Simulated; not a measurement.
# Hf8, a composed functional: a self-consistent calculation at fixed positions

Program: an electronic-structure code (development build), plane waves with its own PAW datasets. The cell is strained, with displaced atoms. It was generated, and needn't be a real material.

## Input

Lengths are in Å, energies in eV and positions fractional. Keys for the starting density, mixing and convergence are left out.

```yaml
crystal:
  lattice:
    - [3.312914, 5.888536, -0.050566]
    - [-2.950769, 5.679451, -0.149179]
    - [0.078012, -0.091231, 5.386316]
  atoms:
    - { symbol: Hf, position: [0.124096, 0.232941, 0.234358] }
    - { symbol: Hf, position: [0.10574, 0.710284, 0.251364] }
    - { symbol: Hf, position: [0.675237, 0.166134, 0.192192] }
    - { symbol: Hf, position: [0.63153, 0.69604, 0.237382] }
    - { symbol: Hf, position: [0.282916, 0.333094, 0.710969] }
    - { symbol: Hf, position: [0.405487, 0.801817, 0.718105] }
    - { symbol: Hf, position: [0.802355, 0.316371, 0.738932] }
    - { symbol: Hf, position: [0.865955, 0.829663, 0.765401] }
kpoints:
  mp_grid: { grid: [3, 4, 4], shift: [0.0, 0.0, 0.0] }
magnetization:
  spin_polarized: false
scf:
  occupations: { method: tetrahedron }
  lower_state_search: "off"
hamiltonian:
  pseudopotentials: { kind: paw }
  xc: { exchange: rpbe, correlation: pbe }
basis:
  ecutwfc: 420
```

## Result

- Free energy: -125867.4527 eV per cell, -15733.4316 eV per atom (its zero depends on the PAW datasets)
- Valence electrons: 208
- k-points at the start of the run: 26
- Spin: not polarised

Electrons near each atom are the smooth valence density's integral over a sphere (radii in Å: Hf 1.40). The spheres may overlap, only waves up to 11 Å⁻¹ are summed, and the values aren't ionic charges.

| Atom | Electrons |
|---|---|
| Hf 1 | 23.90 |
| Hf 2 | 23.96 |
| Hf 3 | 23.98 |
| Hf 4 | 23.92 |
| Hf 5 | 23.90 |
| Hf 6 | 23.96 |
| Hf 7 | 23.96 |
| Hf 8 | 24.04 |

Long-wave Fourier components of the smooth valence density, as its integral over the cell times exp(-iG·r), in electrons:

| h k l | d, Å | Re | Im |
|---|---|---|---|
| 1 1 0 | 5.772 | -5.21 | 1.27 |
| 1 0 0 | 5.654 | 7.42 | 10.6 |
| 0 0 1 | 5.382 | 2.48 | 0.38 |
| 0 1 0 | 5.353 | -1.66 | 2.22 |
| 1 1 -1 | 4.008 | 1.19 | 4.13 |
| 1 0 1 | 3.921 | 3.36 | 4.94 |
| 0 1 -1 | 3.881 | 4.74 | -1.48 |
| 1 0 -1 | 3.876 | 0.90 | 22.0 |
| 1 1 1 | 3.868 | 4.36 | 8.54 |
| 0 1 1 | 3.715 | 7.08 | -5.19 |
| 2 1 0 | 3.377 | -2.62 | 52.6 |
| 1 2 0 | 3.185 | 3.56 | 9.44 |
| 1 -1 0 | 3.126 | 0.72 | 19.2 |
| 2 2 0 | 2.886 | -56.1 | 5.34 |

This state isn't known to be the ground state.
